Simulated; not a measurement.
# Ca2Pb5, r2SCAN: a self-consistent calculation at fixed positions

Program: an electronic-structure code (development build), plane waves with its own PAW datasets. The cell is a crystal's, with a point defect. It was generated, and needn't be a real material.

## Input

Lengths are in Å, energies in eV and positions fractional. Keys for the starting density, mixing and convergence are left out.

```yaml
crystal:
  lattice:
    - [5.012938, -0.022666, -4.87246]
    - [0.041166, 4.985373, 0.063832]
    - [4.974193, 0.104998, 4.833715]
  atoms:
    - { symbol: Ca, position: [0.960376, 0.006306, 0.999045] }
    - { symbol: Ca, position: [0.473081, 0.011298, 0.496609] }
    - { symbol: Pb, position: [0.216885, 0.47631, 0.734845] }
    - { symbol: Pb, position: [0.748731, 0.539029, 0.276633] }
    - { symbol: Pb, position: [0.021313, 0.010035, 0.529708] }
    - { symbol: Pb, position: [0.4927, 0.003677, 0.005221] }
    - { symbol: Pb, position: [0.243967, 0.49867, 0.261624] }
kpoints:
  mp_grid: { grid: [3, 4, 3], shift: [0.5, 0.0, 0.5] }
magnetization:
  spin_polarized: false
scf:
  occupations: { method: fermi_dirac }
  lower_state_search: "off"
hamiltonian:
  pseudopotentials: { kind: paw }
  xc: r2scan
basis:
  ecutwfc: 500
```

## Result

- Free energy: -63249.4164 eV per cell, -9035.6309 eV per atom (its zero depends on the PAW datasets)
- Energy extrapolated to zero smearing: -63249.3456 eV per cell
- Valence electrons: 90
- k-points at the start of the run: 19
- Spin: not polarised

Electrons near each atom are the smooth valence density's integral over a sphere (radii in Å: Ca 1.40, Pb 1.40). The spheres may overlap, only waves up to 11 Å⁻¹ are summed, and the values aren't ionic charges.

| Atom | Electrons |
|---|---|
| Ca 1 | 8.34 |
| Ca 2 | 8.37 |
| Pb 3 | 12.03 |
| Pb 4 | 11.99 |
| Pb 5 | 12.06 |
| Pb 6 | 11.99 |
| Pb 7 | 12.00 |

Long-wave Fourier components of the smooth valence density, as its integral over the cell times exp(-iG·r), in electrons:

| h k l | d, Å | Re | Im |
|---|---|---|---|
| 1 0 0 | 6.988 | 2.64 | -13.5 |
| 0 0 1 | 6.931 | -3.89 | -10.3 |
| 1 0 1 | 4.993 | 3.90 | 8.61 |
| 0 1 0 | 4.984 | 4.79 | -0.85 |
| 1 0 -1 | 4.852 | -17.2 | -0.38 |
| 0 1 1 | 4.105 | 7.16 | 11.1 |
| 1 -1 0 | 4.071 | 1.51 | 8.85 |
| 1 1 0 | 4.044 | -6.38 | 7.88 |
| 0 1 -1 | 3.990 | -0.43 | -10.2 |
| 1 1 1 | 3.557 | -11.8 | 4.92 |
| 1 -1 -1 | 3.522 | 2.66 | 3.54 |
| 1 -1 1 | 3.498 | -13.7 | 2.91 |
| 2 0 0 | 3.494 | 2.99 | -0.72 |
| 0 0 2 | 3.465 | 3.78 | -0.91 |

This state isn't known to be the ground state.
